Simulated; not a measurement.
# Ag2Cu2S4, PBE +U: a self-consistent calculation at fixed positions

Program: an electronic-structure code (development build), plane waves with its own PAW datasets. The cell is a known structure type with other elements put in, at an estimated volume. It was generated, and needn't be a real material.

## Input

Lengths are in Å, energies in eV and positions fractional. Keys for the starting density, mixing and convergence are left out.

```yaml
crystal:
  lattice:
    - [0.0, 5.49726, 0.0]
    - [5.49726, 0.0, 0.0]
    - [2.74863, 2.74863, -5.483965]
  atoms:
    - { symbol: Ag, position: [0.0, 0.0, 0.0] }
    - { symbol: Ag, position: [0.75, 0.25, 0.5] }
    - { symbol: Cu, position: [0.5, 0.5, 0.0], spin: 1, spin_axis: [0.01773, 0.99129, 0.13049] }
    - { symbol: Cu, position: [0.25, 0.75, 0.5], spin: 1, spin_axis: [0.19334, 0.52742, 0.82731] }
    - { symbol: S, position: [0.375, 0.4107, 0.75] }
    - { symbol: S, position: [0.5893, 0.125, 0.25] }
    - { symbol: S, position: [0.875, 0.8393, 0.75] }
    - { symbol: S, position: [0.1607, 0.625, 0.25] }
kpoints:
  mp_grid: { grid: [4, 4, 4], shift: [0.0, 0.0, 0.0] }
magnetization:
  noncollinear: true
  spin_orbit: false
scf:
  occupations: { method: cold, width: 0.2097 }
hamiltonian:
  pseudopotentials: { kind: paw }
  xc: pbe
  hubbard:
    projectors: all-electron-ortho-atomic
    sites: [{ species: Cu, l: d, u_eff: 1.93 }]
basis:
  ecutwfc: 420
```

## Result

- Free energy: -32039.1530 eV per cell, -4004.8941 eV per atom (its zero depends on the PAW datasets)
- Energy extrapolated to zero smearing: -32039.1499 eV per cell
- Valence electrons: 100
- k-points at the start of the run: 64
- Spin: spinor wavefunctions, with every site's spin moment under 0.01 μB

Electrons near each atom are the smooth valence density's integral over a sphere (radii in Å: Ag 1.40, Cu 1.40, S 1.32). The spheres may overlap, only waves up to 11 Å⁻¹ are summed, and the values aren't ionic charges.

| Atom | Electrons |
|---|---|
| Ag 1 | 18.06 |
| Ag 2 | 18.06 |
| Cu 3 | 18.80 |
| Cu 4 | 18.80 |
| S 5 | 5.32 |
| S 6 | 5.32 |
| S 7 | 5.32 |
| S 8 | 5.32 |

Eigenvalues of the Hubbard occupation matrices (spin and orbital together):

- Cu 3 3d: 0.94 0.94 0.94 0.94 0.95 0.95 0.98 0.98 0.99 0.99
- Cu 4 3d: 0.94 0.94 0.94 0.94 0.95 0.95 0.98 0.98 0.99 0.99

Long-wave Fourier components of the smooth valence density, as its integral over the cell times exp(-iG·r), in electrons:

| h k l | d, Å | Re | Im |
|---|---|---|---|
| 0 1 0 | 4.915 | -2.30 | 2.30 |
| 0 1 1 | 4.915 | -2.30 | -2.30 |
| 1 0 0 | 4.915 | -2.30 | -2.30 |
| 1 0 1 | 4.915 | -2.30 | 2.30 |
| 1 1 0 | 3.171 | 55.8 | 11.0 |
| 1 1 2 | 3.171 | 55.8 | -11.0 |
| 1 -1 1 | 3.171 | 55.8 | 11.0 |
| 1 -1 -1 | 3.171 | 55.8 | -11.0 |
| 0 1 2 | 3.044 | -1.05 | 1.05 |
| 0 1 -1 | 3.044 | -1.05 | -1.05 |
| 1 0 2 | 3.044 | -1.05 | -1.05 |
| 1 0 -1 | 3.044 | -1.05 | 1.05 |
| 0 2 1 | 2.749 | 43.1 | 0.00 |
| 2 0 1 | 2.749 | 43.1 | 0.00 |

This state isn't known to be the ground state.
